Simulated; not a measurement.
# AlO4, a composed functional: a self-consistent calculation at fixed positions

Program: an electronic-structure code (development build), plane waves with its own PAW datasets. The system is an isolated atom, molecule or cluster in a periodic box.

## Input

Lengths are in Å, energies in eV and positions fractional. Keys for the starting density, mixing and convergence are left out.

```yaml
crystal:
  lattice:
    - [12.836294, 0.0, 0.0]
    - [0.0, 12.836294, 0.0]
    - [0.0, 0.0, 12.836294]
  atoms:
    - { symbol: Al, position: [0.5, 0.5, 0.5] }
    - { symbol: O, position: [0.575782387, 0.575782387, 0.575782387] }
    - { symbol: O, position: [0.575782387, 0.424217613, 0.424217613] }
    - { symbol: O, position: [0.424217613, 0.575782387, 0.424217613] }
    - { symbol: O, position: [0.424217613, 0.424217613, 0.575782387] }
kpoints:
  mp_grid: { grid: [1, 1, 1], shift: [0, 0, 0] }
magnetization:
  spin_polarized: false
scf:
  occupations: { method: methfessel_paxton, width: 0.0928 }
hamiltonian:
  pseudopotentials: { kind: paw }
  xc:
    exchange: pbe
    correlation: pbe
    exx: { coeff: 0.254, omega: 0.309 }
basis:
  ecutwfc: 420
```

## Result

- Free energy: -2789.5886 eV per cell, -557.9177 eV per atom (its zero depends on the PAW datasets)
- Valence electrons: 27
- k-points at the start of the run: 1
- Spin: not polarised

Electrons near each atom are the smooth valence density's integral over a sphere (radii in Å: Al 1.40, O 0.95). The spheres may overlap, only waves up to 11 Å⁻¹ are summed, and the values aren't ionic charges.

| Atom | Electrons |
|---|---|
| Al 1 | 5.56 |
| O 2 | 5.36 |
| O 3 | 5.36 |
| O 4 | 5.36 |
| O 5 | 5.36 |

Long-wave Fourier components of the smooth valence density, as its integral over the cell times exp(-iG·r), in electrons:

| h k l | d, Å | Re | Im |
|---|---|---|---|
| 0 0 1 | 12.836 | -23.6 | 0.00 |
| 0 1 0 | 12.836 | -23.6 | 0.00 |
| 1 0 0 | 12.836 | -23.6 | 0.00 |
| 0 1 1 | 9.077 | 20.7 | 0.00 |
| 0 1 -1 | 9.077 | 20.7 | 0.00 |
| 1 0 1 | 9.077 | 20.7 | 0.00 |
| 1 0 -1 | 9.077 | 20.7 | 0.00 |
| 1 1 0 | 9.077 | 20.7 | 0.00 |
| 1 -1 0 | 9.077 | 20.7 | 0.00 |
| 1 1 1 | 7.411 | -18.1 | -2.28 |
| 1 1 -1 | 7.411 | -18.1 | 2.28 |
| 1 -1 1 | 7.411 | -18.1 | 2.28 |
| 1 -1 -1 | 7.411 | -18.1 | -2.28 |
| 0 0 2 | 6.418 | 14.8 | 0.00 |

This state isn't known to be the ground state.
